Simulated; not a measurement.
# CuCd2P2O7, PBE: a self-consistent calculation at fixed positions

Program: an electronic-structure code (development build), plane waves with its own PAW datasets. The cell is a crystal's, with a point defect. It was generated, and needn't be a real material.

## Input

Lengths are in Å, energies in eV and positions fractional. Keys for the starting density, mixing and convergence are left out.

```yaml
crystal:
  lattice:
    - [4.897095, -0.012944, -0.061223]
    - [1.940801, 5.203774, -0.092207]
    - [0.351797, 1.687716, 6.299719]
  atoms:
    - { symbol: Cu, position: [0.000792, 0.994856, 0.990417] }
    - { symbol: Cd, position: [0.305919, 0.277013, 0.323448] }
    - { symbol: Cd, position: [0.727022, 0.705741, 0.694981] }
    - { symbol: P, position: [0.362067, 0.335552, 0.788596] }
    - { symbol: P, position: [0.646537, 0.666462, 0.222582] }
    - { symbol: O, position: [0.795188, 0.402794, 0.334437] }
    - { symbol: O, position: [0.197271, 0.618271, 0.680832] }
    - { symbol: O, position: [0.304606, 0.700002, 0.174425] }
    - { symbol: O, position: [0.679264, 0.334184, 0.835517] }
    - { symbol: O, position: [0.754739, 0.771589, 0.006518] }
    - { symbol: O, position: [0.36145, 0.149605, 0.656109] }
    - { symbol: O, position: [0.609667, 0.878435, 0.344341] }
kpoints:
  mp_grid: { grid: [4, 4, 3], shift: [0.5, 0.5, 0.0] }
magnetization:
  spin_polarized: false
scf:
  occupations: { method: methfessel_paxton, width: 0.0256 }
  lower_state_search: "off"
hamiltonian:
  pseudopotentials: { kind: paw }
  xc: pbe
basis:
  ecutwfc: 420
```

## Result

- Free energy: -28616.9366 eV per cell, -2384.7447 eV per atom (its zero depends on the PAW datasets)
- Energy extrapolated to zero smearing: -28616.9367 eV per cell
- Valence electrons: 111
- k-points at the start of the run: 24
- Spin: not polarised

Electrons near each atom are the smooth valence density's integral over a sphere (radii in Å: Cu 1.40, Cd 1.40, P 1.39, O 0.95). The spheres may overlap, only waves up to 11 Å⁻¹ are summed, and the values aren't ionic charges.

| Atom | Electrons |
|---|---|
| Cu 1 | 18.52 |
| Cd 2 | 18.67 |
| Cd 3 | 18.76 |
| P 4 | 8.52 |
| P 5 | 10.08 |
| O 6 | 6.00 |
| O 7 | 5.90 |
| O 8 | 5.79 |
| O 9 | 5.84 |
| O 10 | 5.94 |
| O 11 | 5.93 |
| O 12 | 5.91 |

Long-wave Fourier components of the smooth valence density, as its integral over the cell times exp(-iG·r), in electrons:

| h k l | d, Å | Re | Im |
|---|---|---|---|
| 0 0 1 | 6.325 | 4.74 | 1.69 |
| 0 1 0 | 5.049 | 1.16 | 5.99 |
| 1 0 0 | 4.588 | -3.32 | 5.26 |
| 0 1 1 | 4.526 | 2.26 | 5.70 |
| 1 1 0 | 4.200 | -15.4 | 1.99 |
| 1 0 -1 | 3.802 | 36.0 | 2.12 |
| 1 1 1 | 3.790 | 29.5 | 0.62 |
| 1 0 1 | 3.631 | 2.11 | 9.84 |
| 0 1 -1 | 3.544 | 30.3 | 8.94 |
| 1 1 -1 | 3.265 | 27.7 | 0.15 |
| 0 0 2 | 3.163 | -16.4 | 4.76 |
| 0 1 2 | 3.038 | 49.9 | 2.82 |
| 1 -1 0 | 2.926 | 34.9 | -5.76 |
| 1 -1 -1 | 2.851 | 1.03 | -1.72 |

This state isn't known to be the ground state.
